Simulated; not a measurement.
# Al4O8H4, a composed functional: a self-consistent calculation at fixed positions

Program: an electronic-structure code (development build), plane waves with its own PAW datasets. The cell is a known structure type with other elements put in, at an estimated volume, with no exact symmetry. It was generated, and needn't be a real material.

## Input

Lengths are in Å, energies in eV and positions fractional. Keys for the starting density, mixing and convergence are left out.

```yaml
crystal:
  lattice:
    - [4.28033905, -0.11853393, 0.1314134]
    - [-0.25387295, 9.08730741, -0.04846285]
    - [0.08496343, -0.01462958, 2.79354741]
  atoms:
    - { symbol: Al, position: [0.046721, 0.854036, 0.734951] }
    - { symbol: Al, position: [0.952263, 0.141117, 0.244173] }
    - { symbol: Al, position: [0.552263, 0.644368, 0.247817] }
    - { symbol: Al, position: [0.458236, 0.355949, 0.748565] }
    - { symbol: O, position: [0.710286, 0.200897, 0.746892] }
    - { symbol: O, position: [0.285237, 0.801599, 0.238569] }
    - { symbol: O, position: [0.213253, 0.297571, 0.248372] }
    - { symbol: O, position: [0.78445, 0.699014, 0.770637] }
    - { symbol: O, position: [0.195455, 0.052722, 0.753519] }
    - { symbol: O, position: [0.799067, 0.943471, 0.256403] }
    - { symbol: O, position: [0.695642, 0.444353, 0.250302] }
    - { symbol: O, position: [0.304993, 0.554516, 0.753876] }
    - { symbol: H, position: [0.416402, 0.087922, 0.754491] }
    - { symbol: H, position: [0.595559, 0.911954, 0.254514] }
    - { symbol: H, position: [0.914168, 0.40962, 0.247923] }
    - { symbol: H, position: [0.08861, 0.587938, 0.743193] }
kpoints:
  mp_grid: { grid: [4, 2, 6], shift: [0.0, 0.0, 0.0] }
magnetization:
  spin_polarized: false
scf:
  occupations: { method: fermi_dirac }
  lower_state_search: "off"
hamiltonian:
  pseudopotentials: { kind: paw }
  xc: { exchange: rpw86, correlation: pbe }
basis:
  ecutwfc: 420
```

## Result

- Free energy: -6857.7612 eV per cell, -428.6101 eV per atom (its zero depends on the PAW datasets)
- Energy extrapolated to zero smearing: -6857.7612 eV per cell
- Valence electrons: 64
- k-points at the start of the run: 28
- Spin: not polarised

Electrons near each atom are the smooth valence density's integral over a sphere (radii in Å: Al 1.40, O 0.95, H 0.66). The spheres may overlap, only waves up to 11 Å⁻¹ are summed, and the values aren't ionic charges.

| Atom | Electrons |
|---|---|
| Al 1 | 4.61 |
| Al 2 | 4.51 |
| Al 3 | 4.58 |
| Al 4 | 4.54 |
| O 5 | 5.96 |
| O 6 | 5.96 |
| O 7 | 6.00 |
| O 8 | 6.03 |
| O 9 | 6.08 |
| O 10 | 6.14 |
| O 11 | 6.06 |
| O 12 | 6.05 |
| H 13 | 1.05 |
| H 14 | 1.27 |
| H 15 | 0.98 |
| H 16 | 1.00 |

Long-wave Fourier components of the smooth valence density, as its integral over the cell times exp(-iG·r), in electrons:

| h k l | d, Å | Re | Im |
|---|---|---|---|
| 0 1 0 | 9.077 | 0.13 | 0.06 |
| 0 2 0 | 4.538 | -1.11 | 0.21 |
| 1 0 0 | 4.269 | -0.28 | 0.13 |
| 1 -1 0 | 3.948 | 5.56 | -0.25 |
| 1 1 0 | 3.784 | 5.25 | -0.08 |
| 1 -2 0 | 3.199 | 0.74 | -0.09 |
| 1 2 0 | 3.027 | -0.90 | -0.06 |
| 0 3 0 | 3.026 | 0.01 | 0.51 |
| 0 0 1 | 2.790 | 0.84 | -0.04 |
| 0 1 -1 | 2.672 | -0.22 | 0.89 |
| 0 1 1 | 2.660 | -0.31 | 0.62 |
| 1 -3 0 | 2.535 | 5.01 | 0.28 |
| 1 3 0 | 2.407 | 5.18 | 0.08 |
| 1 0 1 | 2.403 | 0.47 | -0.28 |

This state isn't known to be the ground state.
